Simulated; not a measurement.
# S4GaP, a composed functional: a self-consistent calculation at fixed positions

Program: an electronic-structure code (development build), plane waves with its own PAW datasets. The cell is a known structure type with other elements put in, then strained and with its atoms displaced. It was generated, and needn't be a real material.

## Input

Lengths are in Å, energies in eV and positions fractional. Keys for the starting density, mixing and convergence are left out.

```yaml
crystal:
  lattice:
    - [-0.026525, 5.517441, 0.01761]
    - [5.932222, -0.028294, -0.052569]
    - [2.995279, 2.729412, -4.793519]
  atoms:
    - { symbol: S, position: [0.408001, 0.316467, 0.769338] }
    - { symbol: S, position: [0.827533, 0.922965, 0.781336] }
    - { symbol: S, position: [0.597159, 0.087403, 0.217662] }
    - { symbol: S, position: [0.185396, 0.673096, 0.230568] }
    - { symbol: Ga, position: [0.495951, 0.012616, 0.993547] }
    - { symbol: P, position: [0.998026, 0.991214, 0.002758] }
kpoints:
  mp_grid: { grid: [4, 4, 4], shift: [0.0, 0.5, 0.0] }
magnetization:
  spin_polarized: false
scf:
  occupations: { method: fermi_dirac, width: 0.1374 }
  lower_state_search: "off"
hamiltonian:
  pseudopotentials: { kind: paw }
  xc: { exchange: { b88: 0.68, slater: 0.32 }, correlation: lyp }
basis:
  ecutwfc: 420
```

## Result

- Free energy: -8054.4735 eV per cell, -1342.4122 eV per atom (its zero depends on the PAW datasets)
- Energy extrapolated to zero smearing: -8054.4598 eV per cell
- Valence electrons: 42
- k-points at the start of the run: 32
- Spin: not polarised

Electrons near each atom are the smooth valence density's integral over a sphere (radii in Å: S 1.32, Ga 1.40, P 1.39). The spheres may overlap, only waves up to 11 Å⁻¹ are summed, and the values aren't ionic charges.

| Atom | Electrons |
|---|---|
| S 1 | 5.58 |
| S 2 | 5.56 |
| S 3 | 5.55 |
| S 4 | 5.43 |
| Ga 5 | 14.18 |
| P 6 | 4.63 |

Long-wave Fourier components of the smooth valence density, as its integral over the cell times exp(-iG·r), in electrons:

| h k l | d, Å | Re | Im |
|---|---|---|---|
| 0 1 1 | 5.079 | 19.1 | 0.00 |
| 0 1 0 | 4.999 | 18.1 | -1.08 |
| 1 0 0 | 4.790 | -11.2 | -0.28 |
| 0 0 1 | 4.775 | 16.9 | 0.40 |
| 1 0 1 | 4.764 | -11.2 | -0.07 |
| 1 -1 0 | 4.059 | -9.06 | -0.59 |
| 1 1 1 | 4.021 | -9.01 | 1.06 |
| 1 -1 -1 | 3.119 | -8.02 | -10.5 |
| 1 1 2 | 3.087 | -7.97 | -9.77 |
| 1 -1 1 | 3.068 | -7.24 | 8.59 |
| 1 1 0 | 3.064 | -7.31 | 10.6 |
| 0 2 1 | 2.966 | 2.83 | -0.98 |
| 0 1 2 | 2.826 | 8.50 | 0.28 |
| 0 1 -1 | 2.785 | 8.59 | -1.20 |

This state isn't known to be the ground state.
